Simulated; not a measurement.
# YN, a composed functional: a self-consistent calculation at fixed positions

Program: an electronic-structure code (development build), plane waves with its own PAW datasets. The cell is a known structure type with other elements put in, at an estimated volume. It was generated, and needn't be a real material.

## Input

Lengths are in Å, energies in eV and positions fractional. Keys for the starting density, mixing and convergence are left out.

```yaml
crystal:
  lattice:
    - [0.0, 2.459573, 2.459573]
    - [2.459573, 0.0, 2.459573]
    - [2.459573, 2.459573, 0.0]
  atoms:
    - { symbol: "Y", position: [0.0, 0.0, 0.0] }
    - { symbol: "N", position: [0.5, 0.5, 0.5] }
kpoints:
  mp_grid: { grid: [6, 6, 6], shift: [0.0, 0.0, 0.0] }
magnetization:
  spin_polarized: false
scf:
  occupations: { method: fermi_dirac, width: 0.0199 }
  lower_state_search: "off"
hamiltonian:
  pseudopotentials: { kind: paw }
  xc: { exchange: r2scan, correlation: pbe }
basis:
  ecutwfc: 500
```

## Result

- Free energy: -4248.1928 eV per cell, -2124.0964 eV per atom (its zero depends on the PAW datasets)
- Energy extrapolated to zero smearing: -4248.1928 eV per cell
- Valence electrons: 16
- k-points at the start of the run: 16
- Spin: not polarised

Electrons near each atom are the smooth valence density's integral over a sphere (radii in Å: Y 1.40, N 1.02). The spheres may overlap, only waves up to 11 Å⁻¹ are summed, and the values aren't ionic charges.

| Atom | Electrons |
|---|---|
| Y 1 | 8.96 |
| N 2 | 4.88 |

Long-wave Fourier components of the smooth valence density, as its integral over the cell times exp(-iG·r), in electrons:

| h k l | d, Å | Re | Im |
|---|---|---|---|
| 0 0 1 | 2.840 | 1.55 | 0.00 |
| 0 1 0 | 2.840 | 1.55 | 0.00 |
| 1 0 0 | 2.840 | 1.55 | 0.00 |
| 1 1 1 | 2.840 | 1.55 | 0.00 |
| 0 1 1 | 2.460 | 7.01 | 0.00 |
| 1 0 1 | 2.460 | 7.01 | 0.00 |
| 1 1 0 | 2.460 | 7.01 | 0.00 |
| 0 1 -1 | 1.739 | 3.49 | 0.00 |
| 1 0 -1 | 1.739 | 3.49 | 0.00 |
| 1 1 2 | 1.739 | 3.49 | 0.00 |
| 1 2 1 | 1.739 | 3.49 | 0.00 |
| 1 -1 0 | 1.739 | 3.49 | 0.00 |
| 2 1 1 | 1.739 | 3.49 | 0.00 |
| 0 1 2 | 1.483 | 0.30 | 0.00 |

This state isn't known to be the ground state.
